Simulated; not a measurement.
# SbBa2O5Nd, a composed functional: a self-consistent calculation at fixed positions

Program: an electronic-structure code (development build), plane waves with its own PAW datasets. The cell is a crystal's, with a point defect. It was generated, and needn't be a real material.

## Input

Lengths are in Å, energies in eV and positions fractional. Keys for the starting density, mixing and convergence are left out.

```yaml
crystal:
  lattice:
    - [0.130224, 4.188071, 4.148427]
    - [4.134695, 0.211674, 4.066976]
    - [4.478229, 4.450154, -0.131859]
  atoms:
    - { symbol: Sb, position: [0.036775, 0.975507, 0.963193] }
    - { symbol: Ba, position: [0.208567, 0.268971, 0.294748] }
    - { symbol: Ba, position: [0.727586, 0.782456, 0.764752] }
    - { symbol: O, position: [0.202716, 0.774363, 0.235458] }
    - { symbol: O, position: [0.211594, 0.843164, 0.735765] }
    - { symbol: O, position: [0.765169, 0.187658, 0.801161] }
    - { symbol: O, position: [0.185398, 0.309607, 0.703818] }
    - { symbol: O, position: [0.740753, 0.748913, 0.260442] }
    - { symbol: Nd, position: [0.532812, 0.463658, 0.49102] }
kpoints:
  mp_grid: { grid: [4, 4, 4], shift: [0.5, 0.0, 0.0] }
magnetization:
  spin_polarized: false
scf:
  occupations: { method: fermi_dirac, width: 0.1275 }
  lower_state_search: "off"
hamiltonian:
  pseudopotentials: { kind: paw }
  xc: { exchange: { pbe: 0.43, b88: 0.57 }, correlation: lda }
basis:
  ecutwfc: 420
```

## Result

- Free energy: -28903.5797 eV per cell, -3211.5089 eV per atom (its zero depends on the PAW datasets)
- Energy extrapolated to zero smearing: -28903.1979 eV per cell
- Valence electrons: 79
- k-points at the start of the run: 32
- Spin: not polarised

Electrons near each atom are the smooth valence density's integral over a sphere (radii in Å: Sb 1.40, Ba 1.40, O 0.95, Nd 1.40). The spheres may overlap, only waves up to 11 Å⁻¹ are summed, and the values aren't ionic charges.

| Atom | Electrons |
|---|---|
| Sb 1 | 15.10 |
| Ba 2 | 7.47 |
| Ba 3 | 7.45 |
| O 4 | 5.76 |
| O 5 | 6.12 |
| O 6 | 5.88 |
| O 7 | 5.78 |
| O 8 | 5.76 |
| Nd 9 | 11.93 |

Long-wave Fourier components of the smooth valence density, as its integral over the cell times exp(-iG·r), in electrons:

| h k l | d, Å | Re | Im |
|---|---|---|---|
| 0 0 1 | 5.139 | -0.16 | 7.28 |
| 1 1 1 | 4.930 | 5.99 | 6.65 |
| 1 0 0 | 4.735 | 7.55 | -4.93 |
| 0 1 0 | 4.613 | 6.16 | 4.47 |
| 0 1 1 | 4.217 | 25.2 | 12.2 |
| 1 0 1 | 4.193 | 13.7 | 3.74 |
| 1 1 0 | 4.170 | 13.9 | -1.07 |
| 1 1 2 | 3.154 | 17.5 | 5.00 |
| 1 0 -1 | 3.042 | 16.1 | -2.75 |
| 0 1 -1 | 2.968 | 9.57 | -1.65 |
| 2 1 1 | 2.945 | 10.1 | -6.32 |
| 1 2 1 | 2.894 | 16.9 | 8.07 |
| 1 -1 0 | 2.821 | 15.6 | -3.27 |
| 0 1 2 | 2.661 | -0.16 | -1.92 |

This state isn't known to be the ground state.
